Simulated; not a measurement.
# F6MgPd, LDA: a self-consistent calculation at fixed positions

Program: an electronic-structure code (development build), plane waves with its own PAW datasets. The cell is strained, with displaced atoms. It was generated, and needn't be a real material.

## Input

Lengths are in Å, energies in eV and positions fractional. Keys for the starting density, mixing and convergence are left out.

```yaml
crystal:
  lattice:
    - [2.433062, 4.231266, -0.0646]
    - [-2.423678, 4.225848, -0.030747]
    - [-0.033672, -2.868707, 4.450358]
  atoms:
    - { symbol: F, position: [0.239306, 0.618349, 0.774133] }
    - { symbol: F, position: [0.896987, 0.244424, 0.769699] }
    - { symbol: F, position: [0.618819, 0.905877, 0.779313] }
    - { symbol: F, position: [0.760593, 0.366061, 0.215564] }
    - { symbol: F, position: [0.094776, 0.757288, 0.231646] }
    - { symbol: F, position: [0.369881, 0.101711, 0.229613] }
    - { symbol: Mg, position: [0.496723, 0.503599, 0.503336] }
    - { symbol: Pd, position: [0.013659, 0.999637, 0.001811] }
kpoints:
  mp_grid: { grid: [5, 5, 4], shift: [0.5, 0.5, 0.0] }
magnetization:
  spin_polarized: false
scf:
  occupations: { method: methfessel_paxton, width: 0.2216 }
  lower_state_search: "off"
hamiltonian:
  pseudopotentials: { kind: paw }
  xc: lda
basis:
  ecutwfc: 420
```

## Result

- Free energy: -13508.1223 eV per cell, -1688.5153 eV per atom (its zero depends on the PAW datasets)
- Energy extrapolated to zero smearing: -13508.1223 eV per cell
- Valence electrons: 70
- k-points at the start of the run: 51
- Spin: not polarised

Electrons near each atom are the smooth valence density's integral over a sphere (radii in Å: F 0.96, Mg 1.40, Pd 1.40). The spheres may overlap, only waves up to 11 Å⁻¹ are summed, and the values aren't ionic charges.

| Atom | Electrons |
|---|---|
| F 1 | 6.77 |
| F 2 | 6.77 |
| F 3 | 6.74 |
| F 4 | 6.77 |
| F 5 | 6.74 |
| F 6 | 6.83 |
| Mg 7 | 9.65 |
| Pd 8 | 19.47 |

Long-wave Fourier components of the smooth valence density, as its integral over the cell times exp(-iG·r), in electrons:

| h k l | d, Å | Re | Im |
|---|---|---|---|
| 0 0 1 | 4.417 | 11.8 | 0.05 |
| 1 1 -1 | 4.054 | 7.57 | -1.13 |
| 0 1 0 | 4.011 | 7.53 | -0.43 |
| 1 0 0 | 3.990 | 7.64 | -1.35 |
| 1 0 -1 | 3.594 | 23.6 | 0.45 |
| 0 1 -1 | 3.551 | 23.4 | 0.31 |
| 1 1 0 | 3.528 | 23.4 | -0.66 |
| 1 1 -2 | 2.637 | 15.3 | 0.15 |
| 0 1 1 | 2.604 | 13.9 | -0.93 |
| 1 0 1 | 2.576 | 13.5 | -0.81 |
| 2 1 -1 | 2.440 | 3.09 | -1.88 |
| 1 2 -1 | 2.436 | 1.26 | -1.04 |
| 1 -1 0 | 2.428 | 1.77 | -0.44 |
| 1 0 -2 | 2.268 | 0.77 | -0.18 |

This state isn't known to be the ground state.
